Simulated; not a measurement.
# B2Tm2Cu2, BLYP: a self-consistent calculation at fixed positions

Program: an electronic-structure code (development build), plane waves with its own PAW datasets. The cell is a known structure type with other elements put in, then strained and with its atoms displaced. It was generated, and needn't be a real material.

## Input

Lengths are in Å, energies in eV and positions fractional. Keys for the starting density, mixing and convergence are left out.

```yaml
crystal:
  lattice:
    - [3.826595, -0.00665, 0.001787]
    - [-1.919056, 3.3228, 0.001531]
    - [0.0031, 0.004857, 6.65578]
  atoms:
    - { symbol: B, position: [0.337519, 0.673523, 0.758177] }
    - { symbol: B, position: [0.650332, 0.339493, 0.261211] }
    - { symbol: Tm, position: [0.011256, 0.016132, 0.002586] }
    - { symbol: Tm, position: [0.999876, 0.969257, 0.51306] }
    - { symbol: Cu, position: [0.353526, 0.687756, 0.235905] }
    - { symbol: Cu, position: [0.663626, 0.32581, 0.755326] }
kpoints:
  mp_grid: { grid: [5, 5, 3], shift: [0.0, 0.0, 0.5] }
magnetization:
  spin_polarized: false
scf:
  occupations: { method: fermi_dirac }
  lower_state_search: "off"
hamiltonian:
  pseudopotentials: { kind: paw }
  xc: blyp
basis:
  ecutwfc: 420
```

## Result

- Free energy: -39449.3418 eV per cell, -6574.8903 eV per atom (its zero depends on the PAW datasets)
- Energy extrapolated to zero smearing: -39449.0238 eV per cell
- Valence electrons: 90
- k-points at the start of the run: 38
- Spin: not polarised

Electrons near each atom are the smooth valence density's integral over a sphere (radii in Å: B 1.15, Tm 1.40, Cu 1.40). The spheres may overlap, only waves up to 11 Å⁻¹ are summed, and the values aren't ionic charges.

| Atom | Electrons |
|---|---|
| B 1 | 2.70 |
| B 2 | 2.68 |
| Tm 3 | 21.12 |
| Tm 4 | 21.07 |
| Cu 5 | 18.97 |
| Cu 6 | 19.02 |

Long-wave Fourier components of the smooth valence density, as its integral over the cell times exp(-iG·r), in electrons:

| h k l | d, Å | Re | Im |
|---|---|---|---|
| 0 0 1 | 6.656 | 2.20 | 1.44 |
| 0 0 2 | 3.328 | -0.34 | -4.54 |
| 1 -1 0 | 3.320 | 16.0 | -2.63 |
| 0 1 0 | 3.320 | 18.6 | 2.15 |
| 1 0 0 | 3.310 | 14.4 | -0.33 |
| 0 1 1 | 2.972 | 23.1 | -3.72 |
| 1 -1 1 | 2.971 | 22.0 | 4.82 |
| 1 -1 -1 | 2.971 | -23.1 | 3.84 |
| 0 1 -1 | 2.969 | -24.0 | -3.65 |
| 1 0 1 | 2.966 | -22.6 | 0.51 |
| 1 0 -1 | 2.962 | 20.6 | -4.26 |
| 0 1 2 | 2.352 | 40.9 | -1.40 |
| 1 -1 2 | 2.351 | 42.4 | -4.03 |
| 1 -1 -2 | 2.350 | 37.8 | -0.07 |

This state isn't known to be the ground state.
